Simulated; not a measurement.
# Ga2Li4Ir, PBE with spin-orbit coupling: a self-consistent calculation at fixed positions

Program: an electronic-structure code (development build), plane waves with its own PAW datasets. The cell is a crystal's, with a point defect. It was generated, and needn't be a real material.

## Input

Lengths are in Å, energies in eV and positions fractional. Keys for the starting density, mixing and convergence are left out.

```yaml
crystal:
  lattice:
    - [-3.01844, -0.086693, 2.974358]
    - [3.043285, 0.069263, 2.999203]
    - [0.155956, 6.146124, -0.017431]
  atoms:
    - { symbol: Ga, position: [0.003428, 0.943069, 0.032563] }
    - { symbol: Ga, position: [0.50002, 0.540343, 0.417077] }
    - { symbol: Li, position: [0.027069, 0.489069, 0.261128] }
    - { symbol: Li, position: [0.535138, 0.030002, 0.774453] }
    - { symbol: Li, position: [0.001896, 0.501528, 0.719547] }
    - { symbol: Li, position: [0.527917, 0.999655, 0.262651] }
    - { symbol: Ir, position: [0.008182, 0.003814, 0.533661] }
kpoints:
  mp_grid: { grid: [4, 4, 3], shift: [0.0, 0.0, 0.0] }
magnetization:
  noncollinear: true
  spin_orbit: true
scf:
  occupations: { method: cold, width: 0.0398 }
hamiltonian:
  pseudopotentials: { kind: paw_fr }
  xc: pbe
basis:
  ecutwfc: 420
```

## Result

- Free energy: -20351.7271 eV per cell, -2907.3896 eV per atom (its zero depends on the PAW datasets)
- Energy extrapolated to zero smearing: -20351.7275 eV per cell
- Valence electrons: 55
- k-points at the start of the run: 26
- Spin: spinor wavefunctions, with every site's spin moment under 0.01 μB

Electrons near each atom are the smooth valence density's integral over a sphere (radii in Å: Ga 1.40, Li 1.40, Ir 1.40). The spheres may overlap, only waves up to 11 Å⁻¹ are summed, and the values aren't ionic charges.

| Atom | Electrons |
|---|---|
| Ga 1 | 11.88 |
| Ga 2 | 11.96 |
| Li 3 | 3.24 |
| Li 4 | 2.89 |
| Li 5 | 3.08 |
| Li 6 | 3.29 |
| Ir 7 | 15.79 |

Long-wave Fourier components of the smooth valence density, as its integral over the cell times exp(-iG·r), in electrons:

| h k l | d, Å | Re | Im |
|---|---|---|---|
| 0 0 1 | 6.140 | -13.8 | -5.18 |
| 0 1 0 | 4.271 | 12.6 | 5.57 |
| 1 0 0 | 4.235 | 13.0 | -0.41 |
| 0 1 1 | 3.559 | 8.93 | 6.84 |
| 1 0 -1 | 3.553 | 6.55 | -5.00 |
| 0 1 -1 | 3.455 | 4.49 | -3.78 |
| 1 0 1 | 3.422 | 5.91 | 5.75 |
| 0 0 2 | 3.070 | 14.9 | 0.51 |
| 1 -1 0 | 3.028 | 19.8 | -0.46 |
| 1 1 0 | 2.987 | 19.9 | 1.29 |
| 1 -1 -1 | 2.772 | -9.04 | -0.90 |
| 1 1 -1 | 2.692 | -6.80 | 9.04 |
| 1 1 1 | 2.679 | -7.96 | 1.52 |
| 1 -1 1 | 2.662 | -6.33 | -8.60 |

This state isn't known to be the ground state.
